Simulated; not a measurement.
# NaScO2, r2SCANh: a self-consistent calculation at fixed positions

Program: an electronic-structure code (development build), plane waves with its own PAW datasets. The cell matches entry 1537430 of the Crystallography Open Database, at 1.012 times its volume per atom.

## Input

Lengths are in Å, energies in eV and positions fractional. Keys for the starting density, mixing and convergence are left out.

```yaml
crystal:
  lattice:
    - [3.178389, 0.0, 0.0]
    - [-1.589195, 2.752569, 0.0]
    - [0.0, -1.835043, 5.444553]
  atoms:
    - { symbol: Na, position: [0.5, 0.0, 0.5] }
    - { symbol: Sc, position: [0.0, 0.0, 0.0] }
    - { symbol: O, position: [0.262, 0.524, 0.786] }
    - { symbol: O, position: [0.738, 0.476, 0.214] }
kpoints:
  mp_grid: { grid: [5, 5, 2], shift: [0, 0, 0] }
magnetization:
  spin_polarized: false
scf:
  occupations: { method: fermi_dirac }
hamiltonian:
  pseudopotentials: { kind: paw }
  xc: r2scanh
basis:
  ecutwfc: 500
```

## Result

The hybrid ran on the mesh above. Its free energy and density were then corrected to a 7×7×4 mesh, by adding the change that an r2SCAN run showed between the two meshes.

- Free energy: -4772.8811 eV per cell, -1193.2203 eV per atom (its zero depends on the PAW datasets)
- Valence electrons: 32
- k-points at the start of the run: 18
- Spin: not polarised

Electrons near each atom are the smooth valence density's integral over a sphere (radii in Å: Na 1.40, Sc 1.40, O 0.95). The spheres may overlap, only waves up to 11 Å⁻¹ are summed, and the values aren't ionic charges.

| Atom | Electrons |
|---|---|
| Na 1 | 8.47 |
| Sc 2 | 9.83 |
| O 3 | 5.74 |
| O 4 | 5.74 |

Long-wave Fourier components of the smooth valence density, as its integral over the cell times exp(-iG·r), in electrons:

| h k l | d, Å | Re | Im |
|---|---|---|---|
| 0 0 1 | 5.445 | 3.40 | 0.00 |
| 0 0 2 | 2.722 | 4.48 | 0.00 |
| 0 1 -1 | 2.714 | -1.34 | 0.00 |
| 1 0 0 | 2.714 | -1.34 | 0.00 |
| 1 -1 0 | 2.714 | -1.34 | 0.00 |
| 1 0 -1 | 2.608 | 3.63 | 0.00 |
| 0 1 0 | 2.608 | 3.63 | 0.00 |
| 1 -1 1 | 2.608 | 3.63 | 0.00 |
| 0 1 -2 | 2.282 | 17.6 | 0.00 |
| 1 0 1 | 2.282 | 17.6 | 0.00 |
| 1 -1 -1 | 2.282 | 17.6 | 0.00 |
| 0 1 1 | 2.105 | -3.61 | 0.00 |
| 1 0 -2 | 2.105 | -3.61 | 0.00 |
| 1 -1 2 | 2.105 | -3.61 | 0.00 |

This state isn't known to be the ground state.
